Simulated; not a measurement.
# Os4Er2, PBE: a self-consistent calculation at fixed positions

Program: an electronic-structure code (development build), plane waves with its own PAW datasets. The cell is a known structure type with other elements put in, then strained and with its atoms displaced. It was generated, and needn't be a real material.

## Input

Lengths are in Å, energies in eV and positions fractional. Keys for the starting density, mixing and convergence are left out.

```yaml
crystal:
  lattice:
    - [-0.014917, 3.875397, 3.853103]
    - [3.842379, 0.005162, 3.833024]
    - [3.828895, 3.841835, 0.018645]
  atoms:
    - { symbol: Os, position: [0.613239, 0.582088, 0.702288] }
    - { symbol: Os, position: [0.104235, 0.632124, 0.613107] }
    - { symbol: Os, position: [0.726191, 0.58787, 0.119739] }
    - { symbol: Os, position: [0.70166, 0.137723, 0.591647] }
    - { symbol: Er, position: [0.965684, 0.015807, 0.034052] }
    - { symbol: Er, position: [0.291405, 0.237493, 0.265546] }
kpoints:
  mp_grid: { grid: [4, 4, 4], shift: [0.0, 0.5, 0.0] }
magnetization:
  spin_polarized: false
scf:
  occupations: { method: fermi_dirac }
  lower_state_search: "off"
hamiltonian:
  pseudopotentials: { kind: paw }
  xc: pbe
basis:
  ecutwfc: 420
```

## Result

- Free energy: -69709.6505 eV per cell, -11618.2751 eV per atom (its zero depends on the PAW datasets)
- Energy extrapolated to zero smearing: -69709.1098 eV per cell
- Valence electrons: 108
- k-points at the start of the run: 32
- Spin: not polarised

Electrons near each atom are the smooth valence density's integral over a sphere (radii in Å: Os 1.40, Er 1.40). The spheres may overlap, only waves up to 11 Å⁻¹ are summed, and the values aren't ionic charges.

| Atom | Electrons |
|---|---|
| Os 1 | 14.90 |
| Os 2 | 14.94 |
| Os 3 | 15.00 |
| Os 4 | 15.00 |
| Er 5 | 20.20 |
| Er 6 | 20.14 |

Long-wave Fourier components of the smooth valence density, as its integral over the cell times exp(-iG·r), in electrons:

| h k l | d, Å | Re | Im |
|---|---|---|---|
| 1 0 0 | 4.465 | 7.79 | 11.0 |
| 1 1 1 | 4.442 | 3.00 | 2.74 |
| 0 1 0 | 4.434 | -2.26 | -7.37 |
| 0 0 1 | 4.414 | 1.49 | -3.56 |
| 1 0 1 | 3.856 | -2.39 | 5.01 |
| 0 1 1 | 3.843 | -7.31 | -5.08 |
| 1 1 0 | 3.834 | 4.58 | 4.73 |
| 2 1 1 | 2.732 | 19.0 | -20.1 |
| 1 -1 0 | 2.732 | 23.4 | -6.44 |
| 1 0 -1 | 2.715 | 24.3 | 7.11 |
| 1 2 1 | 2.714 | 27.1 | -3.14 |
| 1 1 2 | 2.712 | 27.1 | -0.98 |
| 0 1 -1 | 2.705 | 24.8 | 9.21 |
| 2 0 1 | 2.334 | 28.1 | 24.2 |

This state isn't known to be the ground state.
